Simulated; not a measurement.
# S16Nb8, r2SCAN: a self-consistent calculation at fixed positions

Program: an electronic-structure code (development build), plane waves with its own PAW datasets. The cell is a slab in vacuum. It was generated, and needn't be a real material.

## Input

Lengths are in Å, energies in eV and positions fractional. Keys for the starting density, mixing and convergence are left out.

```yaml
crystal:
  lattice:
    - [3.373251, 0.0, 0.0]
    - [-0.009557, 14.926353, 0.0]
    - [0.0, 0.0, 38.36242153]
  atoms:
    - { symbol: S, position: [0.841041, 0.395169, 0.2541132] }
    - { symbol: S, position: [0.291579, 0.39624, 0.3302971] }
    - { symbol: S, position: [0.809499, 0.394937, 0.40786914] }
    - { symbol: S, position: [0.265416, 0.403379, 0.48076677] }
    - { symbol: S, position: [0.727486, 0.405429, 0.5548923] }
    - { symbol: S, position: [0.284885, 0.40671, 0.62718927] }
    - { symbol: S, position: [0.766907, 0.404649, 0.70379346] }
    - { symbol: S, position: [0.218883, 0.404812, 0.778429] }
    - { symbol: S, position: [0.782252, 0.603135, 0.25481001] }
    - { symbol: S, position: [0.284393, 0.598577, 0.32676269] }
    - { symbol: S, position: [0.791166, 0.613743, 0.40587302] }
    - { symbol: S, position: [0.191356, 0.604353, 0.47736239] }
    - { symbol: S, position: [0.783925, 0.616525, 0.55789838] }
    - { symbol: S, position: [0.23958, 0.611452, 0.62586066] }
    - { symbol: S, position: [0.754603, 0.631045, 0.70342354] }
    - { symbol: S, position: [0.247576, 0.616847, 0.77839146] }
    - { symbol: Nb, position: [0.269178, 0.497622, 0.221571], spin: 1.0 }
    - { symbol: Nb, position: [0.794993, 0.478581, 0.30621276], spin: 1.0 }
    - { symbol: Nb, position: [0.277246, 0.504623, 0.37640832], spin: 1.0 }
    - { symbol: Nb, position: [0.779518, 0.496103, 0.4486412], spin: 1.0 }
    - { symbol: Nb, position: [0.247961, 0.504655, 0.52238032], spin: 1.0 }
    - { symbol: Nb, position: [0.71068, 0.513887, 0.60163165], spin: 1.0 }
    - { symbol: Nb, position: [0.215133, 0.516972, 0.67754269], spin: 1.0 }
    - { symbol: Nb, position: [0.747255, 0.517148, 0.7533347], spin: 1.0 }
kpoints:
  mp_grid: { grid: [5, 2, 1], shift: [0.0, 0.5, 0.0] }
magnetization:
  spin_polarized: true
scf:
  occupations: { method: methfessel_paxton, width: 0.0119 }
hamiltonian:
  pseudopotentials: { kind: paw }
  xc: r2scan
efield:
  axis: 3
  dipole_correction: true
basis:
  ecutwfc: 500
```

## Result

- Free energy: -51021.9537 eV per cell, -2125.9147 eV per atom (its zero depends on the PAW datasets)
- Energy extrapolated to zero smearing: -51021.9537 eV per cell
- Valence electrons: 200
- k-points at the start of the run: 5
- Spin: collinear
- Total spin moment of the cell: about 4.8 μB

Electrons near each atom are the smooth valence density's integral over a sphere (radii in Å: S 1.32, Nb 1.40). The spheres may overlap, only waves up to 11 Å⁻¹ are summed, and the values aren't ionic charges. The spin moments are the program's own, from other spheres that don't overlap.

| Atom | Electrons | Spin moment, μB |
|---|---|---|
| S 1 | 5.44 | -0.04 |
| S 2 | 5.73 | 0.01 |
| S 3 | 5.55 | 0.01 |
| S 4 | 5.63 | 0.00 |
| S 5 | 5.42 | 0.01 |
| S 6 | 5.41 | 0.01 |
| S 7 | 5.33 | 0.04 |
| S 8 | 5.14 | 0.43 |
| S 9 | 5.23 | -0.08 |
| S 10 | 5.42 | 0.01 |
| S 11 | 5.37 | 0.00 |
| S 12 | 5.52 | 0.00 |
| S 13 | 5.41 | 0.01 |
| S 14 | 5.55 | 0.01 |
| S 15 | 5.31 | 0.04 |
| S 16 | 5.27 | 0.29 |
| Nb 17 | 11.06 | 1.08 |
| Nb 18 | 11.60 | 0.02 |
| Nb 19 | 11.38 | -0.02 |
| Nb 20 | 11.67 | 0.05 |
| Nb 21 | 11.53 | 0.01 |
| Nb 22 | 11.64 | 0.09 |
| Nb 23 | 11.27 | 0.50 |
| Nb 24 | 11.27 | 0.21 |

Long-wave Fourier components of the smooth valence density, as the integral over the cell of the density times exp(-iG·r), in electrons:

| h k l | d, Å | Re | Im |
|---|---|---|---|
| 0 0 1 | 38.362 | -101 | 1.28 |
| 0 0 2 | 19.181 | -30.2 | 1.66 |
| 0 1 0 | 14.926 | -173 | 5.42 |
| 0 1 1 | 13.911 | 80.7 | -2.22 |
| 0 1 -1 | 13.911 | 94.4 | -3.04 |
| 0 0 3 | 12.787 | 20.0 | -3.13 |
| 0 1 2 | 11.780 | 29.7 | -2.29 |
| 0 1 -2 | 11.780 | 21.8 | 0.21 |
| 0 1 3 | 9.711 | -15.2 | 2.90 |
| 0 1 -3 | 9.711 | -18.7 | -1.20 |
| 0 0 4 | 9.591 | 23.3 | -0.07 |
| 0 1 4 | 8.069 | -21.7 | -0.92 |
| 0 1 -4 | 8.069 | -18.4 | 0.44 |
| 0 0 5 | 7.673 | 2.56 | 1.37 |

This state isn't known to be the ground state.
